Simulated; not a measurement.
# Ba3Cd2Sb4, a composed functional: a self-consistent calculation at fixed positions

Program: an electronic-structure code (development build), plane waves with its own PAW datasets. The cell is strained, with displaced atoms. It was generated, and needn't be a real material.

## Input

Lengths are in Å, energies in eV and positions fractional. Keys for the starting density, mixing and convergence are left out.

```yaml
crystal:
  lattice:
    - [0.070953, 4.836392, -0.008299]
    - [8.746474, -2.288205, 0.082687]
    - [2.798129, 0.054473, -6.993427]
  atoms:
    - { symbol: Ba, position: [0.132891, 0.275892, 0.415493] }
    - { symbol: Ba, position: [0.849852, 0.717913, 0.590357] }
    - { symbol: Ba, position: [0.990891, 0.996614, 0.993408] }
    - { symbol: Cd, position: [0.322254, 0.671788, 0.962206] }
    - { symbol: Cd, position: [0.664002, 0.335718, 0.029935] }
    - { symbol: Sb, position: [0.225053, 0.422172, 0.806005] }
    - { symbol: Sb, position: [0.779838, 0.587937, 0.177982] }
    - { symbol: Sb, position: [0.521349, 0.995696, 0.681559] }
    - { symbol: Sb, position: [0.526233, 0.999984, 0.323223] }
kpoints:
  mp_grid: { grid: [4, 3, 3], shift: [0.0, 0.5, 0.5] }
magnetization:
  spin_polarized: false
scf:
  occupations: { method: fermi_dirac, width: 0.1424 }
  lower_state_search: "off"
hamiltonian:
  pseudopotentials: { kind: paw }
  xc: { exchange: b88, correlation: lyp }
basis:
  ecutwfc: 420
```

## Result

- Free energy: -60456.4887 eV per cell, -6717.3876 eV per atom (its zero depends on the PAW datasets)
- Energy extrapolated to zero smearing: -60456.4497 eV per cell
- Valence electrons: 130
- k-points at the start of the run: 19
- Spin: not polarised

Electrons near each atom are the smooth valence density's integral over a sphere (radii in Å: Ba 1.40, Cd 1.40, Sb 1.40). The spheres may overlap, only waves up to 11 Å⁻¹ are summed, and the values aren't ionic charges.

| Atom | Electrons |
|---|---|
| Ba 1 | 7.37 |
| Ba 2 | 7.39 |
| Ba 3 | 7.42 |
| Cd 4 | 18.84 |
| Cd 5 | 18.81 |
| Sb 6 | 13.26 |
| Sb 7 | 13.27 |
| Sb 8 | 13.32 |
| Sb 9 | 13.29 |

Long-wave Fourier components of the smooth valence density, as its integral over the cell times exp(-iG·r), in electrons:

| h k l | d, Å | Re | Im |
|---|---|---|---|
| 0 1 0 | 8.181 | -9.53 | 1.70 |
| 0 0 1 | 7.018 | 29.3 | 2.17 |
| 0 1 1 | 6.652 | -30.6 | 0.51 |
| 1 0 0 | 4.670 | -21.5 | 3.57 |
| 1 -1 0 | 4.604 | -18.9 | 3.27 |
| 0 1 -1 | 4.570 | -24.5 | 1.91 |
| 0 2 1 | 4.272 | -17.9 | 0.99 |
| 1 0 1 | 4.096 | 17.8 | -1.31 |
| 0 2 0 | 4.090 | 12.3 | 0.49 |
| 1 -1 -1 | 4.036 | 16.0 | -3.16 |
| 0 1 2 | 3.756 | -5.34 | 1.36 |
| 1 0 -1 | 3.709 | -25.3 | -0.39 |
| 1 -1 1 | 3.687 | -24.3 | -4.22 |
| 1 1 0 | 3.666 | -6.96 | 3.81 |

This state isn't known to be the ground state.
